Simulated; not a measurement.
# F8Co2Nd2, PBE: a self-consistent calculation at fixed positions

Program: an electronic-structure code (development build), plane waves with its own PAW datasets. The cell is a crystal's, with a point defect. It was generated, and needn't be a real material.

## Input

Lengths are in Å, energies in eV and positions fractional. Keys for the starting density, mixing and convergence are left out.

```yaml
crystal:
  lattice:
    - [-5.70109, -0.025509, -0.02647]
    - [0.019044, 0.008392, 4.062439]
    - [0.041404, 7.120972, 2.045799]
  atoms:
    - { symbol: F, position: [0.660903, 0.552943, 0.948379] }
    - { symbol: F, position: [0.171027, 0.492613, 0.062063] }
    - { symbol: Co, position: [0.987758, 0.58708, 0.834736], spin: 3.0 }
    - { symbol: F, position: [0.497761, 0.411664, 0.190584] }
    - { symbol: Co, position: [0.013422, 0.064453, 0.856358], spin: 3.0 }
    - { symbol: F, position: [0.482841, 0.902855, 0.159248] }
    - { symbol: F, position: [0.290744, 0.658313, 0.668435] }
    - { symbol: F, position: [0.764219, 0.351258, 0.332168] }
    - { symbol: F, position: [0.797763, 0.708785, 0.606084] }
    - { symbol: F, position: [0.280151, 0.332559, 0.385413] }
    - { symbol: Nd, position: [0.539086, 0.157551, 0.703562], spin: -3.0 }
    - { symbol: Nd, position: [0.046745, 0.875059, 0.277693], spin: -3.0 }
kpoints:
  mp_grid: { grid: [3, 5, 3], shift: [0.5, 0.0, 0.5] }
magnetization:
  spin_polarized: true
scf:
  occupations: { method: fermi_dirac }
hamiltonian:
  pseudopotentials: { kind: paw }
  xc: pbe
basis:
  ecutwfc: 420
```

## Result

- Free energy: -31380.1539 eV per cell, -2615.0128 eV per atom (its zero depends on the PAW datasets)
- Energy extrapolated to zero smearing: -31379.9848 eV per cell
- Valence electrons: 118
- k-points at the start of the run: 23
- Spin: collinear
- Total spin moment of the cell: about -4.6 μB

Electrons near each atom are the smooth valence density's integral over a sphere (radii in Å: F 0.96, Co 1.39, Nd 1.40). The spheres may overlap, only waves up to 11 Å⁻¹ are summed, and the values aren't ionic charges. The spin moments are the program's own, from other spheres that don't overlap.

| Atom | Electrons | Spin moment, μB |
|---|---|---|
| F 1 | 6.64 | 0.01 |
| F 2 | 6.68 | 0.00 |
| Co 3 | 17.47 | 1.59 |
| F 4 | 6.47 | -0.81 |
| Co 5 | 16.98 | 1.56 |
| F 6 | 6.57 | -0.30 |
| F 7 | 6.70 | 0.04 |
| F 8 | 6.65 | -0.13 |
| F 9 | 6.71 | 0.03 |
| F 10 | 6.68 | -0.07 |
| Nd 11 | 11.35 | -3.16 |
| Nd 12 | 11.29 | -3.13 |

Long-wave Fourier components of the smooth valence density, as its integral over the cell times exp(-iG·r), in electrons:

| h k l | d, Å | Re | Im |
|---|---|---|---|
| 0 0 1 | 7.117 | 14.3 | 13.2 |
| 1 0 0 | 5.701 | 16.7 | -1.57 |
| 1 0 -1 | 4.469 | 17.7 | -16.3 |
| 1 0 1 | 4.430 | 4.90 | 14.4 |
| 0 1 1 | 3.910 | -9.36 | 3.72 |
| 0 1 0 | 3.902 | -11.6 | 3.31 |
| 0 0 2 | 3.558 | -25.5 | 13.7 |
| 1 -1 -1 | 3.242 | -0.56 | 8.51 |
| 1 -1 0 | 3.230 | 3.24 | -13.0 |
| 1 1 0 | 3.210 | 2.31 | 10.2 |
| 1 1 1 | 3.208 | -0.89 | -15.0 |
| 0 1 2 | 3.092 | 2.62 | 0.34 |
| 0 1 -1 | 3.079 | 3.57 | 1.74 |
| 1 0 -2 | 3.031 | 0.82 | -31.8 |

A later search on this cell and these settings reached a state 2.6 meV per atom lower, so the state above isn't the ground state. An open f shell has many self-consistent states, and a run often ends in a higher one.
